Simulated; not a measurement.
# Hg2Pr2Cs2Se6, a composed functional: a self-consistent calculation at fixed positions

Program: an electronic-structure code (development build), plane waves with its own PAW datasets. The cell matches entry 4313798 of the Crystallography Open Database, at 1.001 times its volume per atom.

## Input

Lengths are in Å, energies in eV and positions fractional. Keys for the starting density, mixing and convergence are left out.

```yaml
crystal:
  lattice:
    - [2.16974047, 7.87179802, 0.0]
    - [2.16974047, -7.87179802, 0.0]
    - [0.0, 0.0, -11.24638308]
  atoms:
    - { symbol: Hg, position: [0.45597, 0.54403, 0.75] }
    - { symbol: Hg, position: [0.54403, 0.45597, 0.25] }
    - { symbol: Pr, position: [0.0, 0.0, 0.0] }
    - { symbol: Pr, position: [0.0, 0.0, 0.5] }
    - { symbol: Cs, position: [0.74318, 0.25682, 0.75] }
    - { symbol: Cs, position: [0.25682, 0.74318, 0.25] }
    - { symbol: Se, position: [0.37525, 0.62475, 0.95087] }
    - { symbol: Se, position: [0.62475, 0.37525, 0.45087] }
    - { symbol: Se, position: [0.62475, 0.37525, 0.04913] }
    - { symbol: Se, position: [0.37525, 0.62475, 0.54913] }
    - { symbol: Se, position: [0.0619, 0.9381, 0.75] }
    - { symbol: Se, position: [0.9381, 0.0619, 0.25] }
kpoints:
  mp_grid: { grid: [4, 4, 2], shift: [0.0, 0.0, 0.0] }
magnetization:
  spin_polarized: false
scf:
  occupations: { method: cold, width: 0.043 }
  lower_state_search: "off"
hamiltonian:
  pseudopotentials: { kind: paw }
  xc:
    exchange: { pbe: { weight: 1.0, kappa: 0.521, mu: 0.2422 } }
    correlation: pbe
basis:
  ecutwfc: 420
```

## Result

- Free energy: -85774.1783 eV per cell, -7147.8482 eV per atom (its zero depends on the PAW datasets)
- Energy extrapolated to zero smearing: -85774.1698 eV per cell
- Valence electrons: 180
- k-points at the start of the run: 14
- Spin: not polarised

Electrons near each atom are the smooth valence density's integral over a sphere (radii in Å: Hg 1.40, Pr 1.40, Cs 1.40, Se 1.40). The spheres may overlap, only waves up to 11 Å⁻¹ are summed, and the values aren't ionic charges.

| Atom | Electrons |
|---|---|
| Hg 1 | 18.66 |
| Hg 2 | 18.66 |
| Pr 3 | 10.36 |
| Pr 4 | 10.36 |
| Cs 5 | 6.69 |
| Cs 6 | 6.69 |
| Se 7 | 15.03 |
| Se 8 | 15.03 |
| Se 9 | 15.03 |
| Se 10 | 15.03 |
| Se 11 | 15.05 |
| Se 12 | 15.05 |

Long-wave Fourier components of the smooth valence density, as its integral over the cell times exp(-iG·r), in electrons:

| h k l | d, Å | Re | Im |
|---|---|---|---|
| 1 -1 0 | 7.872 | 60.6 | 0.00 |
| 1 -1 1 | 6.449 | -14.8 | 0.00 |
| 1 -1 -1 | 6.449 | 14.8 | 0.00 |
| 0 0 2 | 5.623 | -9.29 | 0.00 |
| 1 -1 2 | 4.576 | -18.3 | 0.00 |
| 1 -1 -2 | 4.576 | -18.3 | 0.00 |
| 0 1 0 | 4.184 | -26.8 | 0.00 |
| 1 0 0 | 4.184 | -26.8 | 0.00 |
| 2 -2 0 | 3.936 | -12.6 | 0.00 |
| 0 1 1 | 3.921 | -19.5 | 0.00 |
| 0 1 -1 | 3.921 | 19.5 | 0.00 |
| 1 0 1 | 3.921 | 19.5 | 0.00 |
| 1 0 -1 | 3.921 | -19.5 | 0.00 |
| 2 -2 1 | 3.715 | -2.69 | 0.00 |

This state isn't known to be the ground state.
